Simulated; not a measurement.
# Tl3Pt3, a composed functional: a self-consistent calculation at fixed positions

Program: an electronic-structure code (development build), plane waves with its own PAW datasets. The cell is a known structure type with other elements put in, at an estimated volume, with no exact symmetry. It was generated, and needn't be a real material.

## Input

Lengths are in Å, energies in eV and positions fractional. Keys for the starting density, mixing and convergence are left out.

```yaml
crystal:
  lattice:
    - [2.81774262, 4.89914643, 0.00257358]
    - [-2.83347126, 4.9082275, 0.00332126]
    - [-0.00061871, 0.00281743, 4.68224057]
  atoms:
    - { symbol: Tl, position: [0.465462, 0.51842, 0.949854] }
    - { symbol: Tl, position: [0.544648, 0.957193, 0.014742] }
    - { symbol: Tl, position: [0.003872, 0.515435, 0.991926] }
    - { symbol: Pt, position: [0.028823, 0.003776, 0.027745] }
    - { symbol: Pt, position: [0.315419, 0.346498, 0.48965] }
    - { symbol: Pt, position: [0.649848, 0.649978, 0.487137] }
kpoints:
  mp_grid: { grid: [4, 4, 4], shift: [0.5, 0.0, 0.0] }
magnetization:
  spin_polarized: false
scf:
  occupations: { method: cold, width: 0.1323 }
  lower_state_search: "off"
hamiltonian:
  pseudopotentials: { kind: paw }
  xc: { exchange: r2scan, correlation: pbe }
basis:
  ecutwfc: 500
```

## Result

- Free energy: -71970.5752 eV per cell, -11995.0959 eV per atom (its zero depends on the PAW datasets)
- Energy extrapolated to zero smearing: -71970.5729 eV per cell
- Valence electrons: 93
- k-points at the start of the run: 32
- Spin: not polarised

Electrons near each atom are the smooth valence density's integral over a sphere (radii in Å: Tl 1.40, Pt 1.40). The spheres may overlap, only waves up to 11 Å⁻¹ are summed, and the values aren't ionic charges.

| Atom | Electrons |
|---|---|
| Tl 1 | 11.62 |
| Tl 2 | 11.56 |
| Tl 3 | 11.60 |
| Pt 4 | 16.94 |
| Pt 5 | 16.91 |
| Pt 6 | 16.94 |

Long-wave Fourier components of the smooth valence density, as its integral over the cell times exp(-iG·r), in electrons:

| h k l | d, Å | Re | Im |
|---|---|---|---|
| 1 1 0 | 4.904 | -7.68 | -2.17 |
| 0 1 0 | 4.903 | -12.4 | 4.24 |
| 1 0 0 | 4.890 | -9.29 | -3.90 |
| 0 0 1 | 4.682 | 13.8 | -2.00 |
| 1 1 1 | 3.389 | 12.6 | 1.93 |
| 0 1 1 | 3.388 | 18.2 | -0.97 |
| 0 1 -1 | 3.385 | 18.2 | 8.08 |
| 1 1 -1 | 3.384 | 14.5 | -0.84 |
| 1 0 1 | 3.382 | 17.1 | -2.91 |
| 1 0 -1 | 3.381 | 16.2 | 1.93 |
| 1 2 0 | 2.834 | 23.8 | -2.69 |
| 2 1 0 | 2.826 | 23.2 | -2.21 |
| 1 -1 0 | 2.826 | 24.7 | 5.39 |
| 2 2 0 | 2.452 | 12.9 | -6.49 |

This state isn't known to be the ground state.
